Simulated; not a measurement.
# Mo4Ga4, r2SCAN: a self-consistent calculation at fixed positions

Program: an electronic-structure code (development build), plane waves with its own PAW datasets. The cell is disordered. It was generated, and needn't be a real material.

## Input

Lengths are in Å, energies in eV and positions fractional. Keys for the starting density, mixing and convergence are left out.

```yaml
crystal:
  lattice:
    - [4.974899, -0.925185, -0.105893]
    - [-1.208293, 5.186347, -0.535661]
    - [-0.224111, 0.267165, 5.175028]
  atoms:
    - { symbol: Mo, position: [0.69364, 0.630581, 0.388774] }
    - { symbol: Mo, position: [0.199308, 0.717025, 0.175369] }
    - { symbol: Mo, position: [0.631702, 0.3543, 0.890039] }
    - { symbol: Mo, position: [0.385027, 0.82326, 0.69273] }
    - { symbol: Ga, position: [0.281744, 0.169237, 0.425925] }
    - { symbol: Ga, position: [0.117961, 0.330255, 0.792185] }
    - { symbol: Ga, position: [0.901922, 0.86043, 0.841953] }
    - { symbol: Ga, position: [0.817536, 0.092934, 0.203189] }
kpoints:
  mp_grid: { grid: [4, 4, 4], shift: [0.5, 0.5, 0.5] }
magnetization:
  spin_polarized: false
scf:
  occupations: { method: methfessel_paxton, width: 0.0106 }
  lower_state_search: "off"
hamiltonian:
  pseudopotentials: { kind: paw }
  xc: r2scan
basis:
  ecutwfc: 500
```

## Result

- Free energy: -35026.6923 eV per cell, -4378.3365 eV per atom (its zero depends on the PAW datasets)
- Energy extrapolated to zero smearing: -35026.6923 eV per cell
- Valence electrons: 108
- k-points at the start of the run: 32
- Spin: not polarised

Electrons near each atom are the smooth valence density's integral over a sphere (radii in Å: Mo 1.40, Ga 1.40). The spheres may overlap, only waves up to 11 Å⁻¹ are summed, and the values aren't ionic charges.

| Atom | Electrons |
|---|---|
| Mo 1 | 12.74 |
| Mo 2 | 12.71 |
| Mo 3 | 12.73 |
| Mo 4 | 12.79 |
| Ga 5 | 12.51 |
| Ga 6 | 12.52 |
| Ga 7 | 12.69 |
| Ga 8 | 12.38 |

Long-wave Fourier components of the smooth valence density, as its integral over the cell times exp(-iG·r), in electrons:

| h k l | d, Å | Re | Im |
|---|---|---|---|
| 0 0 1 | 5.158 | 3.47 | 4.89 |
| 0 1 0 | 4.898 | 4.83 | 2.97 |
| 1 0 0 | 4.624 | 3.63 | -1.10 |
| 1 -1 0 | 4.343 | 7.21 | -0.22 |
| 0 1 -1 | 3.694 | -3.75 | 1.97 |
| 1 0 -1 | 3.622 | 5.68 | 9.62 |
| 0 1 1 | 3.425 | 0.39 | -4.82 |
| 1 -1 -1 | 3.362 | -8.36 | 1.58 |
| 1 0 1 | 3.288 | 15.2 | 9.68 |
| 1 -1 1 | 3.284 | -10.7 | 6.12 |
| 1 1 0 | 2.841 | 3.52 | -1.23 |
| 1 -2 0 | 2.648 | -2.43 | 12.9 |
| 1 1 -1 | 2.605 | 13.3 | 23.8 |
| 0 0 2 | 2.579 | -18.8 | 17.2 |

This state isn't known to be the ground state.
